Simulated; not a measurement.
# Ni2SmAl3, PBE: a self-consistent calculation at fixed positions

Program: an electronic-structure code (development build), plane waves with its own PAW datasets. The cell is a known structure type with other elements put in, then strained and with its atoms displaced. It was generated, and needn't be a real material.

## Input

Lengths are in Å, energies in eV and positions fractional. Keys for the starting density, mixing and convergence are left out.

```yaml
crystal:
  lattice:
    - [2.545354, 4.446818, 0.004154]
    - [-2.86251, 4.629928, 0.067572]
    - [-0.049202, 0.032128, 4.222782]
  atoms:
    - { symbol: Ni, position: [0.322798, 0.303345, 0.928553] }
    - { symbol: Ni, position: [0.756329, 0.647028, 0.076214] }
    - { symbol: Sm, position: [0.043511, 0.0025, 0.01452] }
    - { symbol: Al, position: [0.458815, 0.532422, 0.456477] }
    - { symbol: Al, position: [0.538173, 0.976026, 0.465233] }
    - { symbol: Al, position: [0.041229, 0.472238, 0.493253] }
kpoints:
  mp_grid: { grid: [4, 4, 4], shift: [0.0, 0.0, 0.5] }
magnetization:
  spin_polarized: false
scf:
  occupations: { method: fermi_dirac }
  lower_state_search: "off"
hamiltonian:
  pseudopotentials: { kind: paw }
  xc: pbe
basis:
  ecutwfc: 420
```

## Result

- Free energy: -21533.9463 eV per cell, -3588.9910 eV per atom (its zero depends on the PAW datasets)
- Energy extrapolated to zero smearing: -21533.5375 eV per cell
- Valence electrons: 61
- k-points at the start of the run: 32
- Spin: not polarised

Electrons near each atom are the smooth valence density's integral over a sphere (radii in Å: Ni 1.38, Sm 1.40, Al 1.40). The spheres may overlap, only waves up to 11 Å⁻¹ are summed, and the values aren't ionic charges.

| Atom | Electrons |
|---|---|
| Ni 1 | 17.78 |
| Ni 2 | 17.80 |
| Sm 3 | 13.73 |
| Al 4 | 2.27 |
| Al 5 | 2.29 |
| Al 6 | 2.65 |

Long-wave Fourier components of the smooth valence density, as its integral over the cell times exp(-iG·r), in electrons:

| h k l | d, Å | Re | Im |
|---|---|---|---|
| 0 1 0 | 4.783 | -4.38 | -2.23 |
| 1 1 0 | 4.530 | -14.3 | -0.79 |
| 1 0 0 | 4.503 | 3.56 | -2.05 |
| 0 0 1 | 4.222 | 35.1 | -2.22 |
| 0 1 1 | 3.209 | 9.25 | -1.15 |
| 0 1 -1 | 3.123 | -13.0 | -3.38 |
| 1 1 1 | 3.111 | -17.9 | -0.58 |
| 1 0 -1 | 3.098 | -7.59 | 2.35 |
| 1 1 -1 | 3.067 | -1.60 | -1.06 |
| 1 0 1 | 3.062 | 15.5 | -4.52 |
| 1 2 0 | 2.716 | 31.1 | -0.78 |
| 1 -1 0 | 2.699 | 29.9 | -11.3 |
| 2 1 0 | 2.562 | 24.5 | -10.5 |
| 0 2 0 | 2.392 | -5.79 | -4.25 |

This state isn't known to be the ground state.
